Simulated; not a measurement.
# Ge12N16, r2SCAN: a self-consistent calculation at fixed positions

Program: an electronic-structure code (development build), plane waves with its own PAW datasets. The cell is disordered. It was generated, and needn't be a real material.

## Input

Lengths are in Å, energies in eV and positions fractional. Keys for the starting density, mixing and convergence are left out.

```yaml
crystal:
  lattice:
    - [6.555414, 0.83837, 0.17184]
    - [-1.461972, 7.529273, -0.407712]
    - [-0.752821, -0.558473, 6.474451]
  atoms:
    - { symbol: Ge, position: [0.897431, 0.443601, 0.711681] }
    - { symbol: Ge, position: [0.630025, 0.735007, 0.064383] }
    - { symbol: Ge, position: [0.5032, 0.017949, 0.261152] }
    - { symbol: Ge, position: [0.343141, 0.862856, 0.823856] }
    - { symbol: Ge, position: [0.606551, 0.072087, 0.664266] }
    - { symbol: Ge, position: [0.94297, 0.82625, 0.549204] }
    - { symbol: Ge, position: [0.677372, 0.559858, 0.388868] }
    - { symbol: Ge, position: [0.163955, 0.149623, 0.123362] }
    - { symbol: Ge, position: [0.398367, 0.315143, 0.44953] }
    - { symbol: Ge, position: [0.767392, 0.170629, 0.048165] }
    - { symbol: Ge, position: [0.403627, 0.429443, 0.076521] }
    - { symbol: Ge, position: [0.271021, 0.723157, 0.249688] }
    - { symbol: "N", position: [0.74858, 0.461875, 0.01585] }
    - { symbol: "N", position: [0.965185, 0.872388, 0.12023] }
    - { symbol: "N", position: [0.694002, 0.675704, 0.727798] }
    - { symbol: "N", position: [0.931455, 0.634852, 0.195207] }
    - { symbol: "N", position: [0.205313, 0.64466, 0.567176] }
    - { symbol: "N", position: [0.046409, 0.421527, 0.040839] }
    - { symbol: "N", position: [0.802742, 0.288192, 0.39016] }
    - { symbol: "N", position: [0.153687, 0.265676, 0.813881] }
    - { symbol: "N", position: [0.071061, 0.247041, 0.517301] }
    - { symbol: "N", position: [0.304654, 0.472304, 0.740645] }
    - { symbol: "N", position: [0.856612, 0.030469, 0.331709] }
    - { symbol: "N", position: [0.057488, 0.670603, 0.944404] }
    - { symbol: "N", position: [0.094267, 0.463994, 0.342364] }
    - { symbol: "N", position: [0.506522, 0.785145, 0.53598] }
    - { symbol: "N", position: [0.807799, 0.90562, 0.861041] }
    - { symbol: "N", position: [0.55841, 0.358552, 0.78137] }
kpoints:
  mp_grid: { grid: [3, 3, 3], shift: [0.5, 0.0, 0.0] }
magnetization:
  spin_polarized: false
scf:
  occupations: { method: fermi_dirac }
  lower_state_search: "off"
hamiltonian:
  pseudopotentials: { kind: paw }
  xc: r2scan
basis:
  ecutwfc: 500
```

## Result

- Free energy: -57731.0562 eV per cell, -2061.8234 eV per atom (its zero depends on the PAW datasets)
- Energy extrapolated to zero smearing: -57730.8676 eV per cell
- Valence electrons: 248
- k-points at the start of the run: 14
- Spin: not polarised

Electrons near each atom are the smooth valence density's integral over a sphere (radii in Å: Ge 1.40, N 1.02). The spheres may overlap, only waves up to 11 Å⁻¹ are summed, and the values aren't ionic charges.

| Atom | Electrons |
|---|---|
| Ge 1 | 12.83 |
| Ge 2 | 13.04 |
| Ge 3 | 13.05 |
| Ge 4 | 12.74 |
| Ge 5 | 12.88 |
| Ge 6 | 12.70 |
| Ge 7 | 13.08 |
| Ge 8 | 12.87 |
| Ge 9 | 12.95 |
| Ge 10 | 12.93 |
| Ge 11 | 13.01 |
| Ge 12 | 12.96 |
| N 13 | 4.64 |
| N 14 | 4.48 |
| N 15 | 4.55 |
| N 16 | 4.61 |
| N 17 | 4.53 |
| N 18 | 4.54 |
| N 19 | 4.55 |
| N 20 | 4.48 |
| N 21 | 4.45 |
| N 22 | 4.47 |
| N 23 | 4.52 |
| N 24 | 4.48 |
| N 25 | 4.45 |
| N 26 | 4.58 |
| N 27 | 4.56 |
| N 28 | 4.60 |

Long-wave Fourier components of the smooth valence density, as the integral over the cell of the density times exp(-iG·r), in electrons:

| h k l | d, Å | Re | Im |
|---|---|---|---|
| 0 1 0 | 7.607 | -11.4 | 3.25 |
| 1 0 0 | 6.558 | -13.4 | 10.5 |
| 0 0 1 | 6.461 | 6.85 | -16.0 |
| 0 1 -1 | 5.250 | 4.63 | -0.82 |
| 1 -1 0 | 5.171 | -5.41 | 4.16 |
| 1 0 -1 | 4.872 | 9.51 | -9.17 |
| 1 1 0 | 4.786 | -10.0 | 5.03 |
| 0 1 1 | 4.653 | 2.30 | -2.75 |
| 1 0 1 | 4.373 | -7.86 | 2.33 |
| 1 1 -1 | 4.168 | 6.24 | -6.73 |
| 1 -1 -1 | 4.041 | 0.29 | 27.5 |
| 1 -1 1 | 4.033 | 3.61 | -1.36 |
| 0 2 0 | 3.804 | -8.61 | 7.17 |
| 1 1 1 | 3.589 | 5.45 | -20.4 |

This state isn't known to be the ground state.
